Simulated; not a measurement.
# Cl2N2Zr2, r2SCAN: a self-consistent calculation at fixed positions

Program: an electronic-structure code (development build), plane waves with its own PAW datasets. The cell is a slab in vacuum. It was generated, and needn't be a real material.

## Input

Lengths are in Å, energies in eV and positions fractional. Keys for the starting density, mixing and convergence are left out.

```yaml
crystal:
  lattice:
    - [3.651466, 0.0, 0.0]
    - [0.029889, 10.288036, 0.0]
    - [0.0, 0.0, 18.8621379]
  atoms:
    - { symbol: Cl, position: [0.479204, 0.085969, 0.50556182] }
    - { symbol: Cl, position: [0.977753, 0.784576, 0.48662301] }
    - { symbol: "N", position: [0.986561, 0.511576, 0.54936179] }
    - { symbol: "N", position: [0.503657, 0.360434, 0.45063821] }
    - { symbol: Zr, position: [0.979197, 0.305045, 0.49833557] }
    - { symbol: Zr, position: [0.48075, 0.570523, 0.50141377] }
kpoints:
  mp_grid: { grid: [5, 2, 1], shift: [0.5, 0.5, 0.0] }
magnetization:
  spin_polarized: false
scf:
  occupations: { method: gaussian, width: 0.0973 }
  lower_state_search: "off"
hamiltonian:
  pseudopotentials: { kind: paw }
  xc: r2scan
efield:
  axis: 3
  dipole_correction: true
basis:
  ecutwfc: 500
```

## Result

- Free energy: -11334.2920 eV per cell, -1889.0487 eV per atom (its zero depends on the PAW datasets)
- Energy extrapolated to zero smearing: -11334.2920 eV per cell
- Valence electrons: 48
- k-points at the start of the run: 5
- Spin: not polarised

Electrons near each atom are the smooth valence density's integral over a sphere (radii in Å: Cl 1.28, N 1.02, Zr 1.40). The spheres may overlap, only waves up to 11 Å⁻¹ are summed, and the values aren't ionic charges.

| Atom | Electrons |
|---|---|
| Cl 1 | 6.16 |
| Cl 2 | 6.16 |
| N 3 | 4.82 |
| N 4 | 4.83 |
| Zr 5 | 9.95 |
| Zr 6 | 9.90 |

Long-wave Fourier components of the smooth valence density, as the integral over the cell of the density times exp(-iG·r), in electrons:

| h k l | d, Å | Re | Im |
|---|---|---|---|
| 0 0 1 | 18.862 | -46.6 | -0.36 |
| 0 1 0 | 10.288 | -14.4 | -5.93 |
| 0 0 2 | 9.431 | 42.7 | 0.69 |
| 0 1 1 | 9.032 | 13.0 | 5.15 |
| 0 1 -1 | 9.032 | 14.7 | 6.23 |
| 0 1 2 | 6.952 | -10.6 | -4.04 |
| 0 1 -2 | 6.952 | -13.6 | -6.02 |
| 0 0 3 | 6.287 | -36.9 | -0.93 |
| 0 1 3 | 5.365 | 7.84 | 2.82 |
| 0 1 -3 | 5.365 | 11.6 | 5.37 |
| 0 2 0 | 5.144 | 0.28 | 0.26 |
| 0 2 1 | 4.963 | 2.03 | 2.30 |
| 0 2 -1 | 4.963 | -2.25 | -2.43 |
| 0 0 4 | 4.715 | 30.3 | 1.07 |

This state isn't known to be the ground state.
